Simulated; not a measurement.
# Os4Th2, PBE with spin-orbit coupling: a self-consistent calculation at fixed positions

Program: an electronic-structure code (development build), plane waves with its own PAW datasets. The cell is a known structure type with other elements put in, at an estimated volume. It was generated, and needn't be a real material.

## Input

Lengths are in Å, energies in eV and positions fractional. Keys for the starting density, mixing and convergence are left out.

```yaml
crystal:
  lattice:
    - [0.0, 3.919973, 3.919973]
    - [3.919973, 0.0, 3.919973]
    - [3.919973, 3.919973, 0.0]
  atoms:
    - { symbol: Os, position: [0.625, 0.625, 0.625] }
    - { symbol: Os, position: [0.125, 0.625, 0.625] }
    - { symbol: Os, position: [0.625, 0.625, 0.125] }
    - { symbol: Os, position: [0.625, 0.125, 0.625] }
    - { symbol: Th, position: [0.0, 0.0, 0.0] }
    - { symbol: Th, position: [0.25, 0.25, 0.25] }
kpoints:
  mp_grid: { grid: [4, 4, 4], shift: [0.0, 0.0, 0.0] }
magnetization:
  noncollinear: true
  spin_orbit: true
scf:
  occupations: { method: gaussian, width: 0.2373 }
hamiltonian:
  pseudopotentials: { kind: paw_fr }
  xc: pbe
basis:
  ecutwfc: 420
```

## Result

- Free energy: -72270.8660 eV per cell, -12045.1443 eV per atom (its zero depends on the PAW datasets)
- Energy extrapolated to zero smearing: -72270.7850 eV per cell
- Valence electrons: 88
- k-points at the start of the run: 8
- Spin: spinor wavefunctions, with every site's spin moment under 0.01 μB

Electrons near each atom are the smooth valence density's integral over a sphere (radii in Å: Os 1.40, Th 1.40). The spheres may overlap, only waves up to 11 Å⁻¹ are summed, and the values aren't ionic charges.

| Atom | Electrons |
|---|---|
| Os 1 | 14.83 |
| Os 2 | 14.83 |
| Os 3 | 14.83 |
| Os 4 | 14.83 |
| Th 5 | 8.63 |
| Th 6 | 8.63 |

Long-wave Fourier components of the smooth valence density, as its integral over the cell times exp(-iG·r), in electrons:

| h k l | d, Å | Re | Im |
|---|---|---|---|
| 0 1 0 | 4.526 | -10.4 | 10.4 |
| 1 0 0 | 4.526 | -10.4 | 10.4 |
| 0 0 1 | 4.526 | -10.4 | 10.4 |
| 1 1 1 | 4.526 | -10.4 | -10.4 |
| 1 -1 0 | 2.772 | 6.24 | 0.00 |
| 0 1 -1 | 2.772 | 6.24 | 0.00 |
| 1 0 -1 | 2.772 | 6.24 | 0.00 |
| 1 2 1 | 2.772 | 6.24 | 0.00 |
| 2 1 1 | 2.772 | 6.24 | 0.00 |
| 1 1 2 | 2.772 | 6.24 | 0.00 |
| 1 -1 1 | 2.364 | 11.6 | -11.6 |
| 1 -1 -1 | 2.364 | 11.6 | 11.6 |
| 0 2 1 | 2.364 | 11.6 | 11.6 |
| 1 1 -1 | 2.364 | 11.6 | -11.6 |

This state isn't known to be the ground state.
